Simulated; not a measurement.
# Tl6Y2, r2SCAN: a self-consistent calculation at fixed positions

Program: an electronic-structure code (development build), plane waves with its own PAW datasets. The cell is a slab in vacuum. It was generated, and needn't be a real material.

## Input

Lengths are in Å, energies in eV and positions fractional. Keys for the starting density, mixing and convergence are left out.

```yaml
crystal:
  lattice:
    - [4.734053, 0.0, 0.0]
    - [0.073264, 4.711509, 0.0]
    - [0.0, 0.0, 16.930392]
  atoms:
    - { symbol: Tl, position: [0.487093, 0.004421, 0.061938] }
    - { symbol: Tl, position: [0.516533, 0.022943, 0.343343] }
    - { symbol: Tl, position: [0.525275, 0.532445, 0.205234] }
    - { symbol: Tl, position: [0.477901, 0.530378, 0.481558] }
    - { symbol: Tl, position: [0.019542, 0.457793, 0.062338] }
    - { symbol: Tl, position: [0.014627, 0.485658, 0.31999] }
    - { symbol: "Y", position: [0.989447, 0.956349, 0.202573] }
    - { symbol: "Y", position: [0.93818, 0.974694, 0.46876] }
kpoints:
  mp_grid: { grid: [4, 4, 1], shift: [0.5, 0.5, 0.0] }
magnetization:
  spin_polarized: false
scf:
  occupations: { method: fermi_dirac }
  lower_state_search: "off"
hamiltonian:
  pseudopotentials: { kind: paw }
  xc: r2scan
basis:
  ecutwfc: 500
```

## Result

- Free energy: -76470.6360 eV per cell, -9558.8295 eV per atom (its zero depends on the PAW datasets)
- Energy extrapolated to zero smearing: -76470.5276 eV per cell
- Valence electrons: 100
- k-points at the start of the run: 8
- Spin: not polarised

Electrons near each atom are the smooth valence density's integral over a sphere (radii in Å: Tl 1.40, Y 1.40). The spheres may overlap, only waves up to 11 Å⁻¹ are summed, and the values aren't ionic charges.

| Atom | Electrons |
|---|---|
| Tl 1 | 11.27 |
| Tl 2 | 11.40 |
| Tl 3 | 11.41 |
| Tl 4 | 11.32 |
| Tl 5 | 11.27 |
| Tl 6 | 11.41 |
| Y 7 | 8.86 |
| Y 8 | 8.76 |

Long-wave Fourier components of the smooth valence density, as its integral over the cell times exp(-iG·r), in electrons:

| h k l | d, Å | Re | Im |
|---|---|---|---|
| 0 0 1 | 16.930 | -5.35 | -57.7 |
| 0 0 2 | 8.465 | 7.12 | -1.83 |
| 0 0 3 | 5.644 | -2.62 | -15.0 |
| 1 0 0 | 4.734 | -4.79 | 1.72 |
| 0 1 0 | 4.712 | -4.13 | 2.06 |
| 1 0 1 | 4.559 | 5.21 | -1.94 |
| 1 0 -1 | 4.559 | 1.86 | -3.76 |
| 0 1 1 | 4.539 | 2.22 | -0.94 |
| 0 1 -1 | 4.539 | -0.39 | -5.61 |
| 0 0 4 | 4.233 | 12.0 | -9.74 |
| 1 0 2 | 4.131 | -4.74 | -1.48 |
| 1 0 -2 | 4.131 | -2.16 | -1.61 |
| 0 1 2 | 4.117 | 3.26 | 1.58 |
| 0 1 -2 | 4.117 | 0.86 | -4.15 |

This state isn't known to be the ground state.
